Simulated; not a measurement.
# Ag3, PBE: a self-consistent calculation at fixed positions

Program: an electronic-structure code (development build), plane waves with its own PAW datasets. The cell is a crystal's, with a point defect. It was generated, and needn't be a real material.

## Input

Lengths are in Å, energies in eV and positions fractional. Keys for the starting density, mixing and convergence are left out.

```yaml
crystal:
  lattice:
    - [-2.039807, 2.070541, 4.092178]
    - [2.08783, -2.074868, 4.118353]
    - [2.03619, 2.045075, 0.010924]
  atoms:
    - { symbol: Ag, position: [0.968015, 0.045705, 0.935107] }
    - { symbol: Ag, position: [0.041475, 0.46427, 0.561438] }
    - { symbol: Ag, position: [0.459202, 0.983401, 0.490118] }
kpoints:
  mp_grid: { grid: [4, 4, 6], shift: [0.0, 0.0, 0.5] }
magnetization:
  spin_polarized: false
scf:
  occupations: { method: methfessel_paxton, width: 0.0195 }
  lower_state_search: "off"
hamiltonian:
  pseudopotentials: { kind: paw }
  xc: pbe
basis:
  ecutwfc: 420
```

## Result

- Free energy: -22770.5423 eV per cell, -7590.1808 eV per atom (its zero depends on the PAW datasets)
- Energy extrapolated to zero smearing: -22770.5423 eV per cell
- Valence electrons: 57
- k-points at the start of the run: 48
- Spin: not polarised

Electrons near each atom are the smooth valence density's integral over a sphere (radii in Å: Ag 1.40). The spheres may overlap, only waves up to 11 Å⁻¹ are summed, and the values aren't ionic charges.

| Atom | Electrons |
|---|---|
| Ag 1 | 18.10 |
| Ag 2 | 18.05 |
| Ag 3 | 18.01 |

Long-wave Fourier components of the smooth valence density, as its integral over the cell times exp(-iG·r), in electrons:

| h k l | d, Å | Re | Im |
|---|---|---|---|
| 0 1 0 | 4.785 | 15.6 | -6.45 |
| 1 0 0 | 4.744 | 15.6 | -4.97 |
| 1 1 0 | 4.105 | -14.2 | -6.10 |
| 1 -1 0 | 2.925 | -12.2 | 9.68 |
| 0 0 1 | 2.886 | -12.3 | 8.71 |
| 1 2 0 | 2.487 | 10.9 | -6.72 |
| 1 0 1 | 2.474 | 10.4 | 15.9 |
| 0 1 1 | 2.472 | 10.6 | -2.16 |
| 2 1 0 | 2.470 | 9.06 | 10.5 |
| 0 1 -1 | 2.470 | 6.24 | -1.14 |
| 1 0 -1 | 2.457 | 10.3 | -1.47 |
| 0 2 0 | 2.392 | 28.2 | 1.04 |
| 2 0 0 | 2.372 | 27.3 | 3.94 |
| 1 1 1 | 2.369 | 28.4 | 3.23 |

This state isn't known to be the ground state.
